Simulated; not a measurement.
# H2Se, a composed functional: a self-consistent calculation at fixed positions

Program: an electronic-structure code (development build), plane waves with its own PAW datasets. The cell is a crystal's, with a point defect. It was generated, and needn't be a real material.

## Input

Lengths are in Å, energies in eV and positions fractional. Keys for the starting density, mixing and convergence are left out.

```yaml
crystal:
  lattice:
    - [0.005728, 2.976765, 3.088671]
    - [2.937269, 0.013535, 3.080863]
    - [2.981951, 3.013639, -0.031146]
  atoms:
    - { symbol: H, position: [0.014152, 0.005117, 0.988561] }
    - { symbol: Se, position: [0.308501, 0.233678, 0.177019] }
    - { symbol: H, position: [0.738772, 0.79924, 0.701884] }
kpoints:
  mp_grid: { grid: [3, 3, 3], shift: [0, 0, 0] }
magnetization:
  spin_polarized: false
scf:
  occupations: { method: methfessel_paxton, width: 0.0524 }
hamiltonian:
  pseudopotentials: { kind: paw }
  xc: { exchange: pbe, correlation: pbe, exx: { coeff: 0.352 } }
basis:
  ecutwfc: 420
```

## Result

The hybrid ran on the mesh above. Its free energy and density were then corrected to a 5×5×5 mesh, by adding the change that a PBE run showed between the two meshes.

- Free energy: -5496.9318 eV per cell, -1832.3106 eV per atom (its zero depends on the PAW datasets)
- Valence electrons: 18
- k-points at the start of the run: 14
- Spin: not polarised

Electrons near each atom are the smooth valence density's integral over a sphere (radii in Å: H 0.66, Se 1.40). The spheres may overlap, only waves up to 11 Å⁻¹ are summed, and the values aren't ionic charges.

| Atom | Electrons |
|---|---|
| H 1 | 0.36 |
| Se 2 | 14.51 |
| H 3 | 0.34 |

Long-wave Fourier components of the smooth valence density, as the integral over the cell of the density times exp(-iG·r), in electrons:

| h k l | d, Å | Re | Im |
|---|---|---|---|
| 0 0 1 | 3.523 | 5.68 | -9.97 |
| 1 1 1 | 3.476 | -1.67 | 10.9 |
| 1 0 0 | 3.465 | -3.74 | -10.4 |
| 0 1 0 | 3.453 | 2.01 | -11.1 |
| 1 1 0 | 3.100 | -10.5 | 2.93 |
| 1 0 1 | 2.988 | -10.6 | -1.17 |
| 0 1 1 | 2.956 | -9.04 | -5.67 |
| 0 1 -1 | 2.159 | 8.22 | -3.05 |
| 1 0 -1 | 2.153 | 6.24 | -6.15 |
| 2 1 1 | 2.143 | 8.74 | -1.41 |
| 1 2 1 | 2.126 | 8.40 | 2.24 |
| 1 1 2 | 2.119 | 7.07 | 5.00 |
| 1 -1 0 | 2.084 | 7.71 | -3.49 |
| 1 1 -1 | 1.868 | -4.44 | -5.21 |

This state isn't known to be the ground state.
